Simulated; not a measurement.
# Ho2F2Zn2P2, r2SCAN +U: a self-consistent calculation at fixed positions

Program: an electronic-structure code (development build), plane waves with its own PAW datasets. The cell is a known structure type with other elements put in, at an estimated volume. It was generated, and needn't be a real material.

## Input

Lengths are in Å, energies in eV and positions fractional. Keys for the starting density, mixing and convergence are left out.

```yaml
crystal:
  lattice:
    - [3.943283, 0.0, 0.0]
    - [0.0, 3.943283, 0.0]
    - [0.0, 0.0, 8.814108]
  atoms:
    - { symbol: Ho, position: [0.25, 0.25, 0.3424] }
    - { symbol: Ho, position: [0.75, 0.75, 0.6576] }
    - { symbol: F, position: [0.25, 0.75, 0.5] }
    - { symbol: F, position: [0.75, 0.25, 0.5] }
    - { symbol: Zn, position: [0.25, 0.75, 0.0] }
    - { symbol: Zn, position: [0.75, 0.25, 0.0] }
    - { symbol: P, position: [0.75, 0.75, 0.1642] }
    - { symbol: P, position: [0.25, 0.25, 0.8358] }
kpoints:
  mp_grid: { grid: [5, 5, 2], shift: [0.0, 0.0, 0.0] }
magnetization:
  spin_polarized: false
scf:
  occupations: { method: fermi_dirac, width: 0.0205 }
hamiltonian:
  pseudopotentials: { kind: paw }
  xc: r2scan
  hubbard: { projectors: atomic, sites: [{ species: Ho, l: f, u_eff: 6.15 }] }
basis:
  ecutwfc: 500
```

## Result

- Free energy: -32451.3186 eV per cell, -4056.4148 eV per atom (its zero depends on the PAW datasets)
- Energy extrapolated to zero smearing: -32451.3033 eV per cell
- Valence electrons: 90
- k-points at the start of the run: 26 (the crystal's symmetry wasn't imposed)
- Spin: not polarised

Electrons near each atom are the smooth valence density's integral over a sphere (radii in Å: Ho 1.40, F 0.96, Zn 1.40, P 1.39). The spheres may overlap, only waves up to 11 Å⁻¹ are summed, and the values aren't ionic charges.

| Atom | Electrons |
|---|---|
| Ho 1 | 18.88 |
| Ho 2 | 18.88 |
| F 3 | 6.77 |
| F 4 | 6.77 |
| Zn 5 | 11.50 |
| Zn 6 | 11.50 |
| P 7 | 4.68 |
| P 8 | 4.68 |

Eigenvalues of the Hubbard occupation matrices (for one spin):

- Ho 1 4f: 0.00 0.38 1.00 1.00 1.00 1.00 1.00
- Ho 2 4f: 0.00 0.38 1.00 1.00 1.00 1.00 1.00

Long-wave Fourier components of the smooth valence density, as its integral over the cell times exp(-iG·r), in electrons:

| h k l | d, Å | Re | Im |
|---|---|---|---|
| 0 0 1 | 8.814 | -7.70 | 0.00 |
| 0 0 2 | 4.407 | 16.0 | 0.00 |
| 0 1 1 | 3.599 | -20.9 | 0.00 |
| 0 1 -1 | 3.599 | 20.9 | 0.00 |
| 1 0 1 | 3.599 | -20.9 | 0.00 |
| 1 0 -1 | 3.599 | 20.9 | 0.00 |
| 0 1 2 | 2.939 | 27.7 | 0.00 |
| 0 1 -2 | 2.939 | -27.7 | 0.00 |
| 1 0 2 | 2.939 | 27.7 | 0.00 |
| 1 0 -2 | 2.939 | -27.7 | 0.00 |
| 0 0 3 | 2.938 | 28.8 | 0.00 |
| 1 1 0 | 2.788 | -2.15 | 0.00 |
| 1 -1 0 | 2.788 | 2.15 | 0.00 |
| 1 1 1 | 2.659 | 17.9 | 0.00 |

This state isn't known to be the ground state.
